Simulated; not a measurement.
# Tl2Ga2Se4, r2SCAN: a self-consistent calculation at fixed positions

Program: an electronic-structure code (development build), plane waves with its own PAW datasets. The cell is disordered. It was generated, and needn't be a real material.

## Input

Lengths are in Å, energies in eV and positions fractional. Keys for the starting density, mixing and convergence are left out.

```yaml
crystal:
  lattice:
    - [4.975692, -0.215206, 0.951152]
    - [-0.022905, 7.025076, -0.317159]
    - [-0.354309, 0.562046, 6.622763]
  atoms:
    - { symbol: Tl, position: [0.666434, 0.287731, 0.913047] }
    - { symbol: Tl, position: [0.636583, 0.804931, 0.917741] }
    - { symbol: Ga, position: [0.270598, 0.508961, 0.228975] }
    - { symbol: Ga, position: [0.874556, 0.800666, 0.445005] }
    - { symbol: Se, position: [0.223377, 0.559322, 0.684689] }
    - { symbol: Se, position: [0.120804, 0.044175, 0.072604] }
    - { symbol: Se, position: [0.725989, 0.3605, 0.431042] }
    - { symbol: Se, position: [0.369154, 0.008043, 0.562012] }
kpoints:
  mp_grid: { grid: [4, 3, 3], shift: [0.5, 0.5, 0.5] }
magnetization:
  spin_polarized: false
scf:
  occupations: { method: cold, width: 0.0142 }
  lower_state_search: "off"
hamiltonian:
  pseudopotentials: { kind: paw }
  xc: r2scan
basis:
  ecutwfc: 500
```

## Result

- Free energy: -52409.0789 eV per cell, -6551.1349 eV per atom (its zero depends on the PAW datasets)
- Energy extrapolated to zero smearing: -52409.0789 eV per cell
- Valence electrons: 116
- k-points at the start of the run: 18
- Spin: not polarised

Electrons near each atom are the smooth valence density's integral over a sphere (radii in Å: Tl 1.40, Ga 1.40, Se 1.40). The spheres may overlap, only waves up to 11 Å⁻¹ are summed, and the values aren't ionic charges.

| Atom | Electrons |
|---|---|
| Tl 1 | 11.17 |
| Tl 2 | 11.19 |
| Ga 3 | 11.54 |
| Ga 4 | 11.54 |
| Se 5 | 14.75 |
| Se 6 | 14.76 |
| Se 7 | 14.73 |
| Se 8 | 14.67 |

Long-wave Fourier components of the smooth valence density, as its integral over the cell times exp(-iG·r), in electrons:

| h k l | d, Å | Re | Im |
|---|---|---|---|
| 0 1 0 | 7.014 | -1.23 | 0.83 |
| 0 0 1 | 6.591 | -9.77 | 2.00 |
| 1 0 0 | 5.018 | -4.32 | -6.39 |
| 0 1 1 | 4.921 | 2.65 | -3.59 |
| 0 1 -1 | 4.694 | 14.1 | -6.43 |
| 1 0 1 | 4.277 | 2.73 | -12.6 |
| 1 -1 0 | 4.202 | -4.08 | -7.05 |
| 1 1 0 | 3.970 | 8.31 | 4.61 |
| 1 0 -1 | 3.758 | -0.14 | 8.76 |
| 1 -1 1 | 3.685 | 12.3 | -0.46 |
| 1 1 1 | 3.619 | 5.69 | -16.2 |
| 0 2 0 | 3.507 | 17.1 | 9.54 |
| 1 -1 -1 | 3.416 | 20.7 | 28.3 |
| 0 0 2 | 3.296 | 20.4 | -0.07 |

This state isn't known to be the ground state.
